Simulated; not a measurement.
# Cr4O6, a composed functional: a self-consistent calculation at fixed positions

Program: an electronic-structure code (development build), plane waves with its own PAW datasets. The cell is strained, with displaced atoms. It was generated, and needn't be a real material.

## Input

Lengths are in Å, energies in eV and positions fractional. Keys for the starting density, mixing and convergence are left out.

```yaml
crystal:
  lattice:
    - [5.5738652, -0.12447031, -0.06819065]
    - [3.09507361, 4.37292803, -0.01136918]
    - [3.10785309, 1.57442025, 4.0478684]
  atoms:
    - { symbol: Cr, position: [0.08211251, 0.10188084, 0.10165497], spin: 3.0 }
    - { symbol: Cr, position: [0.37916856, 0.41767821, 0.41227449], spin: 3.0 }
    - { symbol: Cr, position: [0.89650606, 0.91546732, 0.86873144], spin: 3.0 }
    - { symbol: Cr, position: [0.61644209, 0.57713235, 0.59992315], spin: 3.0 }
    - { symbol: O, position: [0.68140019, 0.80668722, 0.26930738], spin: 0.0 }
    - { symbol: O, position: [0.23988209, 0.72336189, 0.79299765], spin: 0.0 }
    - { symbol: O, position: [0.80095339, 0.24352764, 0.71446427], spin: 0.0 }
    - { symbol: O, position: [0.31166552, 0.20680524, 0.74804172], spin: 0.0 }
    - { symbol: O, position: [0.74735742, 0.29604162, 0.19480151], spin: 0.0 }
    - { symbol: O, position: [0.1948365, 0.78077612, 0.27069065], spin: 0.0 }
kpoints:
  mp_grid: { grid: [4, 5, 5], shift: [0.5, 0.0, 0.5] }
magnetization:
  spin_polarized: true
scf:
  occupations: { method: fermi_dirac }
hamiltonian:
  pseudopotentials: { kind: paw }
  xc: { exchange: r2scan, correlation: pbe }
basis:
  ecutwfc: 500
```

## Result

- Free energy: -16916.4281 eV per cell, -1691.6428 eV per atom (its zero depends on the PAW datasets)
- Energy extrapolated to zero smearing: -16916.3567 eV per cell
- Valence electrons: 92
- k-points at the start of the run: 50
- Spin: collinear
- Total spin moment of the cell: about 0.7 μB

Electrons near each atom are the smooth valence density's integral over a sphere (radii in Å: Cr 1.40, O 0.95). The spheres may overlap, only waves up to 11 Å⁻¹ are summed, and the values aren't ionic charges. The spin moments are the program's own, from other spheres that don't overlap.

| Atom | Electrons | Spin moment, μB |
|---|---|---|
| Cr 1 | 19.06 | -0.51 |
| Cr 2 | 17.83 | 0.87 |
| Cr 3 | 18.20 | 0.76 |
| Cr 4 | 18.37 | -0.75 |
| O 5 | 6.37 | 0.01 |
| O 6 | 6.20 | 0.00 |
| O 7 | 7.06 | 0.00 |
| O 8 | 6.56 | -0.01 |
| O 9 | 6.29 | 0.01 |
| O 10 | 6.81 | 0.01 |

Long-wave Fourier components of the smooth valence density, as its integral over the cell times exp(-iG·r), in electrons:

| h k l | d, Å | Re | Im |
|---|---|---|---|
| 1 1 1 | 4.570 | -0.67 | -0.77 |
| 1 0 0 | 4.312 | 1.66 | 0.97 |
| 0 1 0 | 4.111 | 1.06 | -1.36 |
| 0 0 1 | 4.076 | -1.35 | 2.25 |
| 1 0 1 | 3.701 | 19.5 | 0.58 |
| 1 1 0 | 3.680 | 24.4 | -0.32 |
| 0 1 1 | 3.671 | 23.7 | -0.97 |
| 2 1 1 | 2.783 | -35.9 | -1.51 |
| 1 2 1 | 2.662 | -33.3 | -0.23 |
| 1 1 2 | 2.651 | -35.2 | -4.03 |
| 1 -1 0 | 2.564 | 24.2 | 0.95 |
| 1 0 -1 | 2.540 | 25.6 | -0.37 |
| 0 1 -1 | 2.465 | 23.8 | -1.28 |
| 2 1 2 | 2.340 | -1.08 | -4.11 |

This state isn't known to be the ground state.
